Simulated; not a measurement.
# MnH2Ga2S2, r2SCAN +U: a self-consistent calculation at fixed positions

Program: an electronic-structure code (development build), plane waves with its own PAW datasets. The cell is a known structure type with other elements put in, then strained and with its atoms displaced. It was generated, and needn't be a real material.

## Input

Lengths are in Å, energies in eV and positions fractional. Keys for the starting density, mixing and convergence are left out.

```yaml
crystal:
  lattice:
    - [0.03157, 4.138369, 0.082556]
    - [5.701369, -2.025124, 0.001192]
    - [1.689359, -0.114113, -6.29809]
  atoms:
    - { symbol: Mn, position: [0.966496, 0.983451, 0.998711] }
    - { symbol: H, position: [0.8504, 0.715248, 0.85437] }
    - { symbol: H, position: [0.11995, 0.297693, 0.18152] }
    - { symbol: Ga, position: [0.764154, 0.514569, 0.77434] }
    - { symbol: Ga, position: [0.215385, 0.490607, 0.231802] }
    - { symbol: S, position: [0.572225, 0.242094, 0.719792] }
    - { symbol: S, position: [0.399722, 0.759287, 0.262026] }
kpoints:
  mp_grid: { grid: [5, 3, 3], shift: [0.0, 0.0, 0.5] }
magnetization:
  spin_polarized: true
scf:
  occupations: { method: gaussian, width: 0.1615 }
hamiltonian:
  pseudopotentials: { kind: paw }
  xc: r2scan
  hubbard:
    projectors: atomic
    sites: [{ species: Mn, l: d, u_eff: 4.95 }]
    double_counting: amf
basis:
  ecutwfc: 500
```

## Result

- Free energy: -13320.5192 eV per cell, -1902.9313 eV per atom (its zero depends on the PAW datasets)
- Energy extrapolated to zero smearing: -13320.5017 eV per cell
- Valence electrons: 55
- k-points at the start of the run: 23
- Spin: collinear
- Total spin moment of the cell: about -0.4 μB

Electrons near each atom are the smooth valence density's integral over a sphere (radii in Å: Mn 1.40, H 0.66, Ga 1.40, S 1.32). The spheres may overlap, only waves up to 11 Å⁻¹ are summed, and the values aren't ionic charges. The spin moments are the program's own, from other spheres that don't overlap.

| Atom | Electrons | Spin moment, μB |
|---|---|---|
| Mn 1 | 13.87 | -0.02 |
| H 2 | 0.79 | 0.00 |
| H 3 | 0.91 | 0.00 |
| Ga 4 | 13.18 | 0.00 |
| Ga 5 | 13.59 | 0.00 |
| S 6 | 6.05 | -0.01 |
| S 7 | 6.55 | -0.01 |

Eigenvalues of the Hubbard occupation matrices (spin up; spin down):

- Mn 1 3d: 0.03 0.04 0.96 0.98 0.99; 0.02 0.03 0.96 0.98 0.99

Long-wave Fourier components of the smooth valence density, as its integral over the cell times exp(-iG·r), in electrons:

| h k l | d, Å | Re | Im |
|---|---|---|---|
| 0 0 1 | 6.307 | 16.3 | -0.12 |
| 0 1 0 | 5.532 | -9.46 | 1.75 |
| 0 1 1 | 4.803 | 15.2 | 2.32 |
| 1 0 0 | 3.906 | 9.33 | 2.19 |
| 1 -1 0 | 3.842 | 6.88 | 0.90 |
| 0 1 -1 | 3.719 | 4.24 | 1.65 |
| 1 -1 -1 | 3.480 | -13.6 | -1.16 |
| 1 0 1 | 3.400 | -10.5 | 1.26 |
| 1 0 -1 | 3.247 | 34.7 | 4.17 |
| 0 0 2 | 3.153 | -13.4 | 0.40 |
| 1 -1 1 | 3.113 | 35.0 | 3.11 |
| 0 1 2 | 3.096 | 25.2 | 0.45 |
| 0 2 1 | 2.807 | 15.3 | 1.99 |
| 1 1 0 | 2.787 | 6.78 | 3.04 |

This state isn't known to be the ground state.
